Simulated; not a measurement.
# Ru8Sb8, PBE: a self-consistent calculation at fixed positions

Program: an electronic-structure code (development build), plane waves with its own PAW datasets. The cell is strained, with displaced atoms. It was generated, and needn't be a real material.

## Input

Lengths are in Å, energies in eV and positions fractional. Keys for the starting density, mixing and convergence are left out.

```yaml
crystal:
  lattice:
    - [6.03772, -0.030803, 0.069628]
    - [-0.038264, 7.435161, 0.045693]
    - [0.076858, 0.040603, 6.570351]
  atoms:
    - { symbol: Ru, position: [0.016026, 0.120364, 0.186206] }
    - { symbol: Ru, position: [0.99557, 0.622806, 0.212739] }
    - { symbol: Ru, position: [0.484057, 0.365325, 0.714652] }
    - { symbol: Ru, position: [0.502043, 0.869592, 0.699556] }
    - { symbol: Ru, position: [0.513576, 0.125235, 0.307107] }
    - { symbol: Ru, position: [0.503316, 0.616741, 0.295895] }
    - { symbol: Ru, position: [0.985364, 0.372864, 0.807179] }
    - { symbol: Ru, position: [0.992476, 0.871209, 0.793613] }
    - { symbol: Sb, position: [0.196655, 0.121108, 0.582439] }
    - { symbol: Sb, position: [0.201594, 0.630233, 0.585662] }
    - { symbol: Sb, position: [0.297237, 0.373478, 0.088176] }
    - { symbol: Sb, position: [0.296919, 0.874136, 0.090363] }
    - { symbol: Sb, position: [0.697074, 0.131101, 0.916617] }
    - { symbol: Sb, position: [0.690846, 0.620694, 0.922585] }
    - { symbol: Sb, position: [0.803658, 0.376006, 0.417954] }
    - { symbol: Sb, position: [0.799944, 0.875006, 0.40276] }
kpoints:
  mp_grid: { grid: [3, 3, 3], shift: [0.0, 0.5, 0.0] }
magnetization:
  spin_polarized: false
scf:
  occupations: { method: fermi_dirac }
  lower_state_search: "off"
hamiltonian:
  pseudopotentials: { kind: paw }
  xc: pbe
basis:
  ecutwfc: 420
```

## Result

- Free energy: -98906.4956 eV per cell, -6181.6560 eV per atom (its zero depends on the PAW datasets)
- Energy extrapolated to zero smearing: -98906.2728 eV per cell
- Valence electrons: 248
- k-points at the start of the run: 14
- Spin: not polarised

Electrons near each atom are the smooth valence density's integral over a sphere (radii in Å: Ru 1.40, Sb 1.40). The spheres may overlap, only waves up to 11 Å⁻¹ are summed, and the values aren't ionic charges.

| Atom | Electrons |
|---|---|
| Ru 1 | 15.33 |
| Ru 2 | 15.37 |
| Ru 3 | 15.31 |
| Ru 4 | 15.26 |
| Ru 5 | 15.30 |
| Ru 6 | 15.34 |
| Ru 7 | 15.28 |
| Ru 8 | 15.26 |
| Sb 9 | 13.33 |
| Sb 10 | 13.34 |
| Sb 11 | 13.39 |
| Sb 12 | 13.32 |
| Sb 13 | 13.38 |
| Sb 14 | 13.35 |
| Sb 15 | 13.34 |
| Sb 16 | 13.38 |

Long-wave Fourier components of the smooth valence density, as its integral over the cell times exp(-iG·r), in electrons:

| h k l | d, Å | Re | Im |
|---|---|---|---|
| 0 1 0 | 7.434 | -0.30 | -0.62 |
| 0 0 1 | 6.569 | 1.45 | -1.51 |
| 1 0 0 | 6.036 | -0.08 | 0.69 |
| 0 1 1 | 4.953 | 0.12 | -2.03 |
| 0 1 -1 | 4.892 | -2.69 | -3.11 |
| 1 -1 0 | 4.710 | 1.15 | -1.48 |
| 1 1 0 | 4.662 | 0.69 | -0.25 |
| 1 0 1 | 4.497 | 5.71 | -0.22 |
| 1 0 -1 | 4.394 | 5.02 | 1.45 |
| 1 1 1 | 3.849 | 1.38 | -0.94 |
| 1 -1 1 | 3.847 | 2.07 | -0.33 |
| 1 -1 -1 | 3.809 | 3.53 | 2.13 |
| 1 1 -1 | 3.756 | 2.18 | -3.48 |
| 0 2 0 | 3.717 | -1.48 | 0.00 |

This state isn't known to be the ground state.
